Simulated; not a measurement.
# Eu4O8Hg4, r2SCAN: a self-consistent calculation at fixed positions

Program: an electronic-structure code (development build), plane waves with its own PAW datasets. The cell is a known structure type with other elements put in, then strained and with its atoms displaced. It was generated, and needn't be a real material.

## Input

Lengths are in Å, energies in eV and positions fractional. Keys for the starting density, mixing and convergence are left out.

```yaml
crystal:
  lattice:
    - [3.759867, -0.025914, 0.033407]
    - [-0.043672, 6.009384, 0.033297]
    - [0.109075, 0.064509, 12.00472]
  atoms:
    - { symbol: Eu, position: [0.247963, 0.102365, 0.151882], spin: 7.0 }
    - { symbol: Eu, position: [0.743062, 0.413928, 0.643262], spin: 7.0 }
    - { symbol: Eu, position: [0.744971, 0.894099, 0.857961], spin: 7.0 }
    - { symbol: Eu, position: [0.236345, 0.590675, 0.349146], spin: 7.0 }
    - { symbol: O, position: [0.257976, 0.239176, 0.460909] }
    - { symbol: O, position: [0.759353, 0.268822, 0.984103] }
    - { symbol: O, position: [0.744243, 0.755022, 0.530412] }
    - { symbol: O, position: [0.241257, 0.728862, 0.036446] }
    - { symbol: O, position: [0.251882, 0.651249, 0.751039] }
    - { symbol: O, position: [0.746061, 0.83344, 0.245753] }
    - { symbol: O, position: [0.751131, 0.349602, 0.264858] }
    - { symbol: O, position: [0.267778, 0.142834, 0.755467] }
    - { symbol: Hg, position: [0.252653, 0.906965, 0.613961] }
    - { symbol: Hg, position: [0.762801, 0.586836, 0.104941] }
    - { symbol: Hg, position: [0.754071, 0.097793, 0.390885] }
    - { symbol: Hg, position: [0.260293, 0.401546, 0.888001] }
kpoints:
  mp_grid: { grid: [5, 3, 2], shift: [0.0, 0.5, 0.5] }
magnetization:
  spin_polarized: true
scf:
  occupations: { method: cold, width: 0.0268 }
hamiltonian:
  pseudopotentials: { kind: paw }
  xc: r2scan
total_charge: 1
basis:
  ecutwfc: 500
```

## Result

- Free energy: -94997.4231 eV per cell, -5937.3389 eV per atom (its zero depends on the PAW datasets)
- Energy extrapolated to zero smearing: -94997.4229 eV per cell
- Valence electrons: 195
- k-points at the start of the run: 15
- Spin: collinear
- Total spin moment of the cell: about 26.7 μB

Electrons near each atom are the smooth valence density's integral over a sphere (radii in Å: Eu 1.40, O 0.95, Hg 1.40). The spheres may overlap, only waves up to 11 Å⁻¹ are summed, and the values aren't ionic charges. The spin moments are the program's own, from other spheres that don't overlap.

| Atom | Electrons | Spin moment, μB |
|---|---|---|
| Eu 1 | 14.60 | 6.58 |
| Eu 2 | 14.64 | 6.53 |
| Eu 3 | 14.61 | 6.61 |
| Eu 4 | 14.62 | 6.46 |
| O 5 | 5.56 | -0.03 |
| O 6 | 5.53 | -0.02 |
| O 7 | 5.54 | -0.03 |
| O 8 | 5.56 | -0.03 |
| O 9 | 5.61 | -0.05 |
| O 10 | 5.58 | -0.06 |
| O 11 | 5.63 | -0.06 |
| O 12 | 5.59 | -0.05 |
| Hg 13 | 18.55 | 0.00 |
| Hg 14 | 18.62 | 0.00 |
| Hg 15 | 18.63 | 0.00 |
| Hg 16 | 18.56 | 0.00 |

Long-wave Fourier components of the smooth valence density, as its integral over the cell times exp(-iG·r), in electrons:

| h k l | d, Å | Re | Im |
|---|---|---|---|
| 0 0 1 | 12.003 | 0.43 | -1.03 |
| 0 1 0 | 6.009 | -3.01 | -0.38 |
| 0 0 2 | 6.001 | -4.08 | 0.65 |
| 0 1 1 | 5.397 | -20.6 | 1.65 |
| 0 1 -1 | 5.349 | -15.0 | 0.02 |
| 0 1 2 | 4.270 | 15.0 | -0.26 |
| 0 1 -2 | 4.223 | -17.5 | -1.00 |
| 0 0 3 | 4.001 | 2.74 | -0.58 |
| 1 0 0 | 3.759 | 0.03 | 0.10 |
| 1 0 1 | 3.606 | 17.6 | -4.08 |
| 1 0 -1 | 3.569 | -16.3 | 3.44 |
| 0 1 3 | 3.347 | -15.7 | 0.62 |
| 0 1 -3 | 3.313 | -11.0 | -0.56 |
| 1 0 2 | 3.212 | 1.24 | 4.06 |

This state isn't known to be the ground state.
